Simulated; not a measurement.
# Ca2W2O8, a composed functional: a self-consistent calculation at fixed positions

Program: an electronic-structure code (development build), plane waves with its own PAW datasets. The cell is disordered. It was generated, and needn't be a real material.

## Input

Lengths are in Å, energies in eV and positions fractional. Keys for the starting density, mixing and convergence are left out.

```yaml
crystal:
  lattice:
    - [6.215095, -0.418394, 1.253524]
    - [-0.584586, 4.749676, 0.05057]
    - [-0.986293, 1.244766, 5.902876]
  atoms:
    - { symbol: Ca, position: [0.573675, 0.41395, 0.541378] }
    - { symbol: Ca, position: [0.943174, 0.016731, 0.496164] }
    - { symbol: W, position: [0.293198, 0.805141, 0.838138] }
    - { symbol: W, position: [0.742113, 0.770797, 0.030973] }
    - { symbol: O, position: [0.464795, 0.181038, 0.034401] }
    - { symbol: O, position: [0.334554, 0.793675, 0.396776] }
    - { symbol: O, position: [0.978918, 0.404234, 0.118021] }
    - { symbol: O, position: [0.179379, 0.464808, 0.592652] }
    - { symbol: O, position: [0.83752, 0.378495, 0.86057] }
    - { symbol: O, position: [0.058605, 0.170729, 0.891403] }
    - { symbol: O, position: [0.097268, 0.792974, 0.197313] }
    - { symbol: O, position: [0.591563, 0.044588, 0.295706] }
kpoints:
  mp_grid: { grid: [3, 4, 3], shift: [0.0, 0.5, 0.0] }
magnetization:
  spin_polarized: false
scf:
  occupations: { method: fermi_dirac }
  lower_state_search: "off"
hamiltonian:
  pseudopotentials: { kind: paw }
  xc:
    exchange: { pbe: { weight: 1.0, kappa: 0.824, mu: 0.2659 } }
    correlation: pbesol
basis:
  ecutwfc: 420
```

## Result

- Free energy: -29149.9519 eV per cell, -2429.1627 eV per atom (its zero depends on the PAW datasets)
- Energy extrapolated to zero smearing: -29149.7871 eV per cell
- Valence electrons: 96
- k-points at the start of the run: 18
- Spin: not polarised

Electrons near each atom are the smooth valence density's integral over a sphere (radii in Å: Ca 1.40, W 1.40, O 0.95). The spheres may overlap, only waves up to 11 Å⁻¹ are summed, and the values aren't ionic charges.

| Atom | Electrons |
|---|---|
| Ca 1 | 8.40 |
| Ca 2 | 8.38 |
| W 3 | 11.72 |
| W 4 | 11.74 |
| O 5 | 5.32 |
| O 6 | 5.33 |
| O 7 | 5.34 |
| O 8 | 5.42 |
| O 9 | 5.40 |
| O 10 | 5.35 |
| O 11 | 5.37 |
| O 12 | 5.41 |

Long-wave Fourier components of the smooth valence density, as its integral over the cell times exp(-iG·r), in electrons:

| h k l | d, Å | Re | Im |
|---|---|---|---|
| 1 0 0 | 6.234 | 4.26 | -0.84 |
| 0 0 1 | 5.934 | 9.87 | 1.43 |
| 0 1 0 | 4.568 | 5.16 | 6.51 |
| 1 0 1 | 4.444 | 11.7 | 7.24 |
| 1 0 -1 | 4.166 | -2.09 | 3.84 |
| 0 1 1 | 4.129 | 7.00 | -2.70 |
| 1 -1 0 | 4.078 | -9.26 | 0.53 |
| 1 -1 -1 | 3.668 | -1.03 | -6.51 |
| 1 1 0 | 3.387 | 6.58 | -3.85 |
| 0 1 -1 | 3.262 | -2.48 | 10.1 |
| 1 1 1 | 3.255 | -7.04 | -1.01 |
| 1 -1 1 | 3.120 | -6.61 | -2.32 |
| 2 0 0 | 3.117 | 1.95 | -1.67 |
| 0 0 2 | 2.967 | 13.6 | 3.54 |

This state isn't known to be the ground state.
